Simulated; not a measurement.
# Mn2As2, PBE +U: a self-consistent calculation at fixed positions

Program: an electronic-structure code (development build), plane waves with its own PAW datasets. The cell is a known structure type with other elements put in, at an estimated volume. It was generated, and needn't be a real material.

## Input

Lengths are in Å, energies in eV and positions fractional. Keys for the starting density, mixing and convergence are left out.

```yaml
crystal:
  lattice:
    - [5.26650286, 2.63325143, 2.63325143]
    - [2.63325143, 5.26650286, 2.63325143]
    - [2.63325143, 2.63325143, 5.26650286]
  atoms:
    - { symbol: Mn, position: [0.0, 0.0, 0.0], spin: 4.0 }
    - { symbol: Mn, position: [0.5, 0.5, 0.5], spin: 4.0 }
    - { symbol: As, position: [0.25, 0.25, 0.25] }
    - { symbol: As, position: [0.75, 0.75, 0.75] }
kpoints:
  mp_grid: { grid: [6, 6, 6], shift: [0.5, 0.5, 0.5] }
magnetization:
  spin_polarized: true
scf:
  occupations: { method: fermi_dirac, width: 0.0135 }
hamiltonian:
  pseudopotentials: { kind: paw }
  xc: pbe
  hubbard:
    projectors: all-electron-ortho-atomic
    sites: [{ species: Mn, l: d, u_eff: 5.39 }]
basis:
  ecutwfc: 420
```

## Result

- Free energy: -17506.6897 eV per cell, -4376.6724 eV per atom (its zero depends on the PAW datasets)
- Energy extrapolated to zero smearing: -17506.6890 eV per cell
- Valence electrons: 60
- k-points at the start of the run: 28
- Spin: collinear
- Total spin moment of the cell: about 8.2 μB

Electrons near each atom are the smooth valence density's integral over a sphere (radii in Å: Mn 1.40, As 1.40). The spheres may overlap, only waves up to 11 Å⁻¹ are summed, and the values aren't ionic charges. The spin moments are the program's own, from other spheres that don't overlap.

| Atom | Electrons | Spin moment, μB |
|---|---|---|
| Mn 1 | 14.09 | 4.30 |
| Mn 2 | 14.09 | 4.30 |
| As 3 | 14.24 | -0.30 |
| As 4 | 14.24 | -0.30 |

Long-wave Fourier components of the smooth valence density, as its integral over the cell times exp(-iG·r), in electrons:

| h k l | d, Å | Re | Im |
|---|---|---|---|
| 0 1 1 | 3.041 | 0.39 | 0.00 |
| 1 0 1 | 3.041 | 0.39 | 0.00 |
| 2 2 2 | 3.041 | 0.41 | 0.00 |
| 1 1 0 | 3.041 | 0.39 | 0.00 |
| 1 1 2 | 2.633 | 37.2 | 0.00 |
| 1 2 1 | 2.633 | 37.2 | 0.00 |
| 2 1 1 | 2.633 | 37.2 | 0.00 |
| 3 2 3 | 1.862 | 27.2 | 0.00 |
| 0 1 -1 | 1.862 | 27.2 | 0.00 |
| 1 0 -1 | 1.862 | 27.2 | 0.00 |
| 2 3 3 | 1.862 | 27.2 | 0.00 |
| 1 -1 0 | 1.862 | 27.2 | 0.00 |
| 3 3 2 | 1.862 | 27.2 | 0.00 |
| 1 2 3 | 1.588 | 0.58 | 0.00 |

This state isn't known to be the ground state.
